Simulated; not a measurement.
# Eu2Nb2O8, PBE: a self-consistent calculation at fixed positions

Program: an electronic-structure code (development build), plane waves with its own PAW datasets. The cell is a slab in vacuum. It was generated, and needn't be a real material.

## Input

Lengths are in Å, energies in eV and positions fractional. Keys for the starting density, mixing and convergence are left out.

```yaml
crystal:
  lattice:
    - [5.814101, 0.0, 0.0]
    - [3.083747, 6.95004, 0.0]
    - [0.0, 0.0, 13.070412]
  atoms:
    - { symbol: Eu, position: [0.282302, 0.487451, 0.247956] }
    - { symbol: Eu, position: [0.556286, 0.90184, 0.15638] }
    - { symbol: Nb, position: [0.973067, 0.060597, 0.348479] }
    - { symbol: Nb, position: [0.842854, 0.29448, 0.05143] }
    - { symbol: O, position: [0.110742, 0.231976, 0.368236] }
    - { symbol: O, position: [0.624585, 0.510551, 0.106073] }
    - { symbol: O, position: [0.713583, 0.136566, 0.268075] }
    - { symbol: O, position: [0.784107, 0.704556, 0.326276] }
    - { symbol: O, position: [0.704573, 0.134075, 0.032552] }
    - { symbol: O, position: [0.200463, 0.835225, 0.295348] }
    - { symbol: O, position: [0.122504, 0.203077, 0.131733] }
    - { symbol: O, position: [0.061619, 0.660333, 0.063299] }
kpoints:
  mp_grid: { grid: [4, 3, 1], shift: [0.5, 0.5, 0.0] }
magnetization:
  spin_polarized: false
scf:
  occupations: { method: fermi_dirac }
  lower_state_search: "off"
hamiltonian:
  pseudopotentials: { kind: paw }
  xc: pbe
basis:
  ecutwfc: 420
```

## Result

- Free energy: -31164.5941 eV per cell, -2597.0495 eV per atom (its zero depends on the PAW datasets)
- Energy extrapolated to zero smearing: -31163.6599 eV per cell
- Valence electrons: 108
- k-points at the start of the run: 6
- Spin: not polarised

Electrons near each atom are the smooth valence density's integral over a sphere (radii in Å: Eu 1.40, Nb 1.40, O 0.95). The spheres may overlap, only waves up to 11 Å⁻¹ are summed, and the values aren't ionic charges.

| Atom | Electrons |
|---|---|
| Eu 1 | 14.46 |
| Eu 2 | 14.46 |
| Nb 3 | 12.58 |
| Nb 4 | 12.71 |
| O 5 | 5.66 |
| O 6 | 5.71 |
| O 7 | 5.78 |
| O 8 | 5.33 |
| O 9 | 5.75 |
| O 10 | 5.68 |
| O 11 | 5.69 |
| O 12 | 5.31 |

Long-wave Fourier components of the smooth valence density, as its integral over the cell times exp(-iG·r), in electrons:

| h k l | d, Å | Re | Im |
|---|---|---|---|
| 0 0 1 | 13.070 | 24.7 | -76.8 |
| 0 1 0 | 6.950 | 6.76 | -11.1 |
| 0 0 2 | 6.535 | -19.0 | -12.9 |
| 0 1 1 | 6.136 | -7.90 | -10.8 |
| 0 1 -1 | 6.136 | -3.22 | -0.11 |
| 1 1 0 | 5.412 | 7.70 | -0.31 |
| 1 0 0 | 5.314 | 9.77 | 6.78 |
| 1 1 1 | 5.000 | 2.07 | -3.28 |
| 1 1 -1 | 5.000 | -2.67 | 1.75 |
| 1 0 1 | 4.923 | -10.8 | 9.88 |
| 1 0 -1 | 4.923 | -5.43 | 16.9 |
| 0 1 2 | 4.761 | -0.75 | -3.67 |
| 0 1 -2 | 4.761 | -2.26 | -17.0 |
| 0 0 3 | 4.357 | 16.6 | -10.4 |

This state isn't known to be the ground state.
